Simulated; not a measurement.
# AgMg2La, PBE with spin-orbit coupling: a self-consistent calculation at fixed positions

Program: an electronic-structure code (development build), plane waves with its own PAW datasets. The cell is a known structure type with other elements put in, at an estimated volume, with no exact symmetry. It was generated, and needn't be a real material.

## Input

Lengths are in Å, energies in eV and positions fractional. Keys for the starting density, mixing and convergence are left out.

```yaml
crystal:
  lattice:
    - [0.10726148, 3.70335906, 3.68804711]
    - [3.68991664, 0.14237831, 3.65293027]
    - [3.77264383, 3.7509684, 0.05965113]
  atoms:
    - { symbol: Ag, position: [0.010105, 0.984602, 0.997696] }
    - { symbol: Mg, position: [0.252205, 0.267034, 0.23668] }
    - { symbol: Mg, position: [0.75732, 0.753407, 0.743889] }
    - { symbol: La, position: [0.48677, 0.508076, 0.495278] }
kpoints:
  mp_grid: { grid: [4, 5, 4], shift: [0.5, 0.0, 0.0] }
magnetization:
  noncollinear: true
  spin_orbit: true
scf:
  occupations: { method: fermi_dirac, width: 0.0768 }
hamiltonian:
  pseudopotentials: { kind: paw_fr }
  xc: pbe
basis:
  ecutwfc: 420
```

## Result

- Free energy: -17696.4304 eV per cell, -4424.1076 eV per atom (its zero depends on the PAW datasets)
- Energy extrapolated to zero smearing: -17696.4121 eV per cell
- Valence electrons: 50
- k-points at the start of the run: 40
- Spin: spinor wavefunctions, with every site's spin moment under 0.01 μB

Electrons near each atom are the smooth valence density's integral over a sphere (radii in Å: Ag 1.40, Mg 1.40, La 1.40). The spheres may overlap, only waves up to 11 Å⁻¹ are summed, and the values aren't ionic charges.

| Atom | Electrons |
|---|---|
| Ag 1 | 17.98 |
| Mg 2 | 8.95 |
| Mg 3 | 8.95 |
| La 4 | 8.29 |

Long-wave Fourier components of the smooth valence density, as its integral over the cell times exp(-iG·r), in electrons:

| h k l | d, Å | Re | Im |
|---|---|---|---|
| 1 1 1 | 4.342 | 9.11 | 0.33 |
| 0 0 1 | 4.249 | 9.44 | 0.06 |
| 1 0 0 | 4.177 | 9.34 | -1.50 |
| 0 1 0 | 4.123 | 8.34 | 1.83 |
| 0 1 1 | 3.674 | 4.17 | 1.53 |
| 1 0 1 | 3.651 | 4.16 | -0.59 |
| 1 1 0 | 3.640 | 4.23 | 2.09 |
| 1 1 2 | 2.659 | 27.8 | 1.37 |
| 2 1 1 | 2.612 | 27.4 | -0.58 |
| 1 2 1 | 2.593 | 27.1 | 0.36 |
| 1 0 -1 | 2.578 | 27.1 | -1.90 |
| 0 1 -1 | 2.545 | 26.7 | -0.96 |
| 1 -1 0 | 2.525 | 26.5 | -0.92 |
| 1 2 2 | 2.253 | 7.05 | 1.45 |

This state isn't known to be the ground state.
